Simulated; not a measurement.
# Sn4S4Se, PBE: a self-consistent calculation at fixed positions

Program: an electronic-structure code (development build), plane waves with its own PAW datasets. The cell is a crystal's, with a point defect. It was generated, and needn't be a real material.

## Input

Lengths are in Å, energies in eV and positions fractional. Keys for the starting density, mixing and convergence are left out.

```yaml
crystal:
  lattice:
    - [11.483921, -0.020588, -0.204269]
    - [-0.007366, 4.008929, -0.034803]
    - [-0.076547, -0.036453, 4.355535]
  atoms:
    - { symbol: Sn, position: [0.124031, 0.25444, 0.098646] }
    - { symbol: Sn, position: [0.377901, 0.693543, 0.634559] }
    - { symbol: Sn, position: [0.628512, 0.240491, 0.447395] }
    - { symbol: Sn, position: [0.85112, 0.748882, 0.919505] }
    - { symbol: S, position: [0.83827, 0.309348, 0.539961] }
    - { symbol: S, position: [0.632851, 0.729857, 0.016544] }
    - { symbol: S, position: [0.334074, 0.263441, 0.031316] }
    - { symbol: S, position: [0.178136, 0.711415, 0.494261] }
    - { symbol: Se, position: [0.477713, 0.585115, 0.048539] }
kpoints:
  mp_grid: { grid: [2, 5, 4], shift: [0.0, 0.5, 0.5] }
magnetization:
  spin_polarized: true
scf:
  occupations: { method: fermi_dirac }
hamiltonian:
  pseudopotentials: { kind: paw }
  xc: pbe
total_charge: 1
basis:
  ecutwfc: 420
```

## Result

- Free energy: -33178.5340 eV per cell, -3686.5038 eV per atom (its zero depends on the PAW datasets)
- Energy extrapolated to zero smearing: -33178.5130 eV per cell
- Valence electrons: 95
- k-points at the start of the run: 20
- Spin: collinear, with every site's spin moment under 0.01 μB

Electrons near each atom are the smooth valence density's integral over a sphere (radii in Å: Sn 1.40, S 1.32, Se 1.40). The spheres may overlap, only waves up to 11 Å⁻¹ are summed, and the values aren't ionic charges.

| Atom | Electrons |
|---|---|
| Sn 1 | 12.10 |
| Sn 2 | 12.60 |
| Sn 3 | 12.15 |
| Sn 4 | 12.13 |
| S 5 | 5.36 |
| S 6 | 5.93 |
| S 7 | 5.69 |
| S 8 | 5.33 |
| Se 9 | 16.35 |

Long-wave Fourier components of the smooth valence density, as its integral over the cell times exp(-iG·r), in electrons:

| h k l | d, Å | Re | Im |
|---|---|---|---|
| 1 0 0 | 11.479 | -17.9 | -1.43 |
| 2 0 0 | 5.739 | 2.31 | 3.37 |
| 0 0 1 | 4.353 | 13.3 | -0.89 |
| 1 0 -1 | 4.119 | 4.58 | -3.20 |
| 1 0 1 | 4.023 | 0.08 | -2.30 |
| 0 1 0 | 4.008 | -17.1 | 5.88 |
| 3 0 0 | 3.826 | -14.1 | -6.44 |
| 1 -1 0 | 3.789 | 11.8 | 12.0 |
| 1 1 0 | 3.780 | 11.6 | -4.08 |
| 2 0 -1 | 3.529 | 29.3 | 9.62 |
| 2 0 1 | 3.411 | -8.32 | 0.89 |
| 2 -1 0 | 3.293 | 16.7 | -10.6 |
| 2 1 0 | 3.280 | -33.5 | -2.10 |
| 0 1 -1 | 2.974 | 7.97 | 7.70 |

This state isn't known to be the ground state.
